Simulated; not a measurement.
# InLa2Ag, a composed functional: a self-consistent calculation at fixed positions

Program: an electronic-structure code (development build), plane waves with its own PAW datasets. The cell is a known structure type with other elements put in, then strained and with its atoms displaced. It was generated, and needn't be a real material.

## Input

Lengths are in Å, energies in eV and positions fractional. Keys for the starting density, mixing and convergence are left out.

```yaml
crystal:
  lattice:
    - [-0.060725, 3.890621, 3.825053]
    - [3.926628, -0.082695, 3.847023]
    - [3.840289, 3.826252, 0.003645]
  atoms:
    - { symbol: In, position: [0.99686, 0.00097, 0.993514] }
    - { symbol: La, position: [0.251359, 0.249834, 0.246072] }
    - { symbol: Ag, position: [0.74543, 0.743259, 0.738533] }
    - { symbol: La, position: [0.501795, 0.505233, 0.494874] }
kpoints:
  mp_grid: { grid: [2, 2, 2], shift: [0, 0, 0] }
magnetization:
  spin_polarized: false
scf:
  occupations: { method: fermi_dirac, width: 0.0727 }
hamiltonian:
  pseudopotentials: { kind: paw }
  xc:
    exchange: pbe
    correlation: pbe
    exx: [{ coeff: 0.162, omega: 0.596 }, { coeff: 0.033 }]
basis:
  ecutwfc: 420
```

## Result

The hybrid ran on the mesh above. Its free energy and density were then corrected to a 4×4×4 mesh, by adding the change that a PBE run showed between the two meshes.

- Free energy: -25698.6567 eV per cell, -6424.6642 eV per atom (its zero depends on the PAW datasets)
- Valence electrons: 54
- k-points at the start of the run: 8
- Spin: not polarised

Electrons near each atom are the smooth valence density's integral over a sphere (radii in Å: In 1.40, La 1.40, Ag 1.40). The spheres may overlap, only waves up to 11 Å⁻¹ are summed, and the values aren't ionic charges.

| Atom | Electrons |
|---|---|
| In 1 | 11.42 |
| La 2 | 8.30 |
| Ag 3 | 17.96 |
| La 4 | 8.26 |

Long-wave Fourier components of the smooth valence density, as its integral over the cell times exp(-iG·r), in electrons:

| h k l | d, Å | Re | Im |
|---|---|---|---|
| 0 1 0 | 4.555 | 2.67 | 9.19 |
| 1 0 0 | 4.521 | 2.83 | 9.31 |
| 1 1 1 | 4.429 | 5.49 | -8.27 |
| 0 0 1 | 4.424 | 2.41 | 9.22 |
| 0 1 1 | 3.912 | -5.50 | -1.53 |
| 1 0 1 | 3.898 | -5.53 | -0.91 |
| 1 1 0 | 3.834 | -5.54 | -1.13 |
| 1 -1 0 | 2.814 | 26.1 | 0.06 |
| 1 2 1 | 2.747 | 25.2 | 2.42 |
| 0 1 -1 | 2.740 | 25.3 | -0.97 |
| 1 0 -1 | 2.729 | 25.2 | -0.91 |
| 2 1 1 | 2.727 | 24.9 | 2.47 |
| 1 1 2 | 2.711 | 24.7 | 3.34 |
| 0 2 1 | 2.384 | 5.01 | -7.48 |

This state isn't known to be the ground state.
